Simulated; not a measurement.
# Au4Tl2P4, PBE with spin-orbit coupling: a self-consistent calculation at fixed positions

Program: an electronic-structure code (development build), plane waves with its own PAW datasets. The cell is a known structure type with other elements put in, at an estimated volume. It was generated, and needn't be a real material.

## Input

Lengths are in Å, energies in eV and positions fractional. Keys for the starting density, mixing and convergence are left out.

```yaml
crystal:
  lattice:
    - [3.214844, 0.0, 0.0]
    - [1.607422, -5.647881, 0.0]
    - [0.0, 0.0, -11.143681]
  atoms:
    - { symbol: Au, position: [0.22403, 0.55194, 0.75] }
    - { symbol: Au, position: [0.77597, 0.44806, 0.25] }
    - { symbol: Au, position: [0.0, 0.0, 0.0] }
    - { symbol: Au, position: [0.0, 0.0, 0.5] }
    - { symbol: Tl, position: [0.47665, 0.0467, 0.75] }
    - { symbol: Tl, position: [0.52335, 0.9533, 0.25] }
    - { symbol: P, position: [0.20138, 0.59724, 0.95605] }
    - { symbol: P, position: [0.79862, 0.40276, 0.45605] }
    - { symbol: P, position: [0.79862, 0.40276, 0.04395] }
    - { symbol: P, position: [0.20138, 0.59724, 0.54395] }
kpoints:
  mp_grid: { grid: [6, 3, 2], shift: [0.5, 0.0, 0.5] }
magnetization:
  noncollinear: true
  spin_orbit: true
scf:
  occupations: { method: fermi_dirac }
hamiltonian:
  pseudopotentials: { kind: paw_fr }
  xc: pbe
basis:
  ecutwfc: 420
```

## Result

- Free energy: -78731.5347 eV per cell, -7873.1535 eV per atom (its zero depends on the PAW datasets)
- Energy extrapolated to zero smearing: -78731.4870 eV per cell
- Valence electrons: 122
- k-points at the start of the run: 9
- Spin: spinor wavefunctions, with every site's spin moment under 0.01 μB

Electrons near each atom are the smooth valence density's integral over a sphere (radii in Å: Au 1.40, Tl 1.40, P 1.39). The spheres may overlap, only waves up to 11 Å⁻¹ are summed, and the values aren't ionic charges.

| Atom | Electrons |
|---|---|
| Au 1 | 18.02 |
| Au 2 | 18.02 |
| Au 3 | 17.97 |
| Au 4 | 17.97 |
| Tl 5 | 11.27 |
| Tl 6 | 11.27 |
| P 7 | 5.13 |
| P 8 | 5.13 |
| P 9 | 5.13 |
| P 10 | 5.13 |

Long-wave Fourier components of the smooth valence density, as its integral over the cell times exp(-iG·r), in electrons:

| h k l | d, Å | Re | Im |
|---|---|---|---|
| 0 1 0 | 5.648 | 9.91 | 0.00 |
| 0 0 2 | 5.572 | -8.65 | 0.00 |
| 0 1 1 | 5.038 | -6.39 | 0.00 |
| 0 1 -1 | 5.038 | 6.39 | 0.00 |
| 0 1 2 | 3.966 | 31.0 | 0.00 |
| 0 1 -2 | 3.966 | 31.0 | 0.00 |
| 0 1 3 | 3.103 | 0.53 | 0.00 |
| 0 1 -3 | 3.103 | -0.53 | 0.00 |
| 1 0 0 | 3.092 | 16.0 | 0.00 |
| 1 1 0 | 3.092 | 16.0 | 0.00 |
| 1 0 1 | 2.979 | 26.7 | 0.00 |
| 1 0 -1 | 2.979 | -26.7 | 0.00 |
| 1 1 1 | 2.979 | -26.7 | 0.00 |
| 1 1 -1 | 2.979 | 26.7 | 0.00 |

This state isn't known to be the ground state.
